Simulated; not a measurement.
# P4S4Au6, r2SCAN: a self-consistent calculation at fixed positions

Program: an electronic-structure code (development build), plane waves with its own PAW datasets. The cell is a known structure type with other elements put in, at an estimated volume. It was generated, and needn't be a real material.

## Input

Lengths are in Å, energies in eV and positions fractional. Keys for the starting density, mixing and convergence are left out.

```yaml
crystal:
  lattice:
    - [-3.958004, 3.958004, 3.958004]
    - [3.958004, -3.958004, 3.958004]
    - [3.958004, 3.958004, -3.958004]
  atoms:
    - { symbol: P, position: [0.08, 0.08, 0.08] }
    - { symbol: P, position: [0.5, 0.0, 0.42] }
    - { symbol: P, position: [0.42, 0.5, 0.0] }
    - { symbol: P, position: [0.0, 0.42, 0.5] }
    - { symbol: S, position: [0.576, 0.576, 0.576] }
    - { symbol: S, position: [0.5, 0.0, 0.924] }
    - { symbol: S, position: [0.924, 0.5, 0.0] }
    - { symbol: S, position: [0.0, 0.924, 0.5] }
    - { symbol: Au, position: [0.25, 0.578, 0.328] }
    - { symbol: Au, position: [0.75, 0.922, 0.172] }
    - { symbol: Au, position: [0.328, 0.25, 0.578] }
    - { symbol: Au, position: [0.172, 0.75, 0.922] }
    - { symbol: Au, position: [0.578, 0.328, 0.25] }
    - { symbol: Au, position: [0.922, 0.172, 0.75] }
kpoints:
  mp_grid: { grid: [3, 3, 3], shift: [0.5, 0.5, 0.5] }
magnetization:
  spin_polarized: false
scf:
  occupations: { method: methfessel_paxton, width: 0.0167 }
  lower_state_search: "off"
hamiltonian:
  pseudopotentials: { kind: paw }
  xc: r2scan
basis:
  ecutwfc: 500
```

## Result

- Free energy: -85635.7505 eV per cell, -6116.8393 eV per atom (its zero depends on the PAW datasets)
- Energy extrapolated to zero smearing: -85635.7504 eV per cell
- Valence electrons: 158
- k-points at the start of the run: 4
- Spin: not polarised

Electrons near each atom are the smooth valence density's integral over a sphere (radii in Å: P 1.39, S 1.32, Au 1.40). The spheres may overlap, only waves up to 11 Å⁻¹ are summed, and the values aren't ionic charges.

| Atom | Electrons |
|---|---|
| P 1 | 4.40 |
| P 2 | 4.40 |
| P 3 | 4.40 |
| P 4 | 4.40 |
| S 5 | 5.55 |
| S 6 | 5.55 |
| S 7 | 5.55 |
| S 8 | 5.55 |
| Au 9 | 18.09 |
| Au 10 | 18.09 |
| Au 11 | 18.09 |
| Au 12 | 18.09 |
| Au 13 | 18.09 |
| Au 14 | 18.09 |

Long-wave Fourier components of the smooth valence density, as its integral over the cell times exp(-iG·r), in electrons:

| h k l | d, Å | Re | Im |
|---|---|---|---|
| 0 0 1 | 5.598 | 0.00 | -12.6 |
| 0 1 0 | 5.598 | 0.00 | -12.6 |
| 0 1 -1 | 5.598 | 0.00 | 12.6 |
| 1 0 0 | 5.598 | 0.00 | -12.6 |
| 1 0 -1 | 5.598 | 0.00 | -12.6 |
| 1 -1 0 | 5.598 | 0.00 | 12.6 |
| 1 1 -1 | 3.958 | -19.2 | 0.00 |
| 1 -1 1 | 3.958 | -19.2 | 0.00 |
| 1 -1 -1 | 3.958 | -19.2 | 0.00 |
| 0 1 1 | 3.232 | 18.3 | 29.6 |
| 0 1 -2 | 3.232 | 18.3 | 29.6 |
| 1 0 1 | 3.232 | 18.3 | 29.6 |
| 1 0 -2 | 3.232 | -18.3 | -29.6 |
| 1 -2 0 | 3.232 | 18.3 | 29.6 |

This state isn't known to be the ground state.
